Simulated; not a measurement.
# Cs2InNaF6, PBE: a self-consistent calculation at fixed positions

Program: an electronic-structure code (development build), plane waves with its own PAW datasets. The cell is strained, with displaced atoms. It was generated, and needn't be a real material.

## Input

Lengths are in Å, energies in eV and positions fractional. Keys for the starting density, mixing and convergence are left out.

```yaml
crystal:
  lattice:
    - [0.037826, 4.461282, 4.488175]
    - [4.427332, 0.015831, 4.510171]
    - [4.410153, 4.466099, 0.03301]
  atoms:
    - { symbol: Cs, position: [0.235996, 0.259487, 0.251493] }
    - { symbol: Cs, position: [0.757662, 0.756788, 0.768799] }
    - { symbol: In, position: [0.021702, 0.979082, 0.016873] }
    - { symbol: Na, position: [0.543377, 0.484865, 0.48379] }
    - { symbol: F, position: [0.783756, 0.213916, 0.196863] }
    - { symbol: F, position: [0.247676, 0.758317, 0.236987] }
    - { symbol: F, position: [0.187606, 0.809941, 0.781355] }
    - { symbol: F, position: [0.773044, 0.235463, 0.775085] }
    - { symbol: F, position: [0.226901, 0.242615, 0.764573] }
    - { symbol: F, position: [0.727961, 0.759581, 0.270333] }
kpoints:
  mp_grid: { grid: [4, 4, 4], shift: [0.5, 0.0, 0.5] }
magnetization:
  spin_polarized: false
scf:
  occupations: { method: fermi_dirac }
  lower_state_search: "off"
hamiltonian:
  pseudopotentials: { kind: paw }
  xc: pbe
basis:
  ecutwfc: 420
```

## Result

- Free energy: -23284.8975 eV per cell, -2328.4897 eV per atom (its zero depends on the PAW datasets)
- Energy extrapolated to zero smearing: -23284.8975 eV per cell
- Valence electrons: 82
- k-points at the start of the run: 32
- Spin: not polarised

Electrons near each atom are the smooth valence density's integral over a sphere (radii in Å: Cs 1.40, In 1.40, Na 1.40, F 0.96). The spheres may overlap, only waves up to 11 Å⁻¹ are summed, and the values aren't ionic charges.

| Atom | Electrons |
|---|---|
| Cs 1 | 6.71 |
| Cs 2 | 6.71 |
| In 3 | 12.40 |
| Na 4 | 8.37 |
| F 5 | 6.79 |
| F 6 | 6.74 |
| F 7 | 6.81 |
| F 8 | 6.71 |
| F 9 | 6.71 |
| F 10 | 6.70 |

Long-wave Fourier components of the smooth valence density, as its integral over the cell times exp(-iG·r), in electrons:

| h k l | d, Å | Re | Im |
|---|---|---|---|
| 1 1 1 | 5.167 | 7.13 | -0.17 |
| 0 1 0 | 5.142 | 7.79 | 0.28 |
| 0 0 1 | 5.116 | 7.79 | -1.66 |
| 1 0 0 | 5.108 | 8.36 | 1.10 |
| 1 1 0 | 4.482 | 19.3 | -3.19 |
| 1 0 1 | 4.456 | 19.2 | 0.60 |
| 0 1 1 | 4.399 | 21.3 | 1.24 |
| 2 1 1 | 3.164 | 9.41 | -3.01 |
| 1 2 1 | 3.159 | 11.6 | -1.70 |
| 0 1 -1 | 3.156 | 9.70 | -1.57 |
| 1 1 2 | 3.138 | 11.4 | -3.61 |
| 1 -1 0 | 3.123 | 11.1 | -2.92 |
| 1 0 -1 | 3.121 | 11.3 | -5.51 |
| 2 2 1 | 2.709 | 4.26 | 0.58 |

This state isn't known to be the ground state.
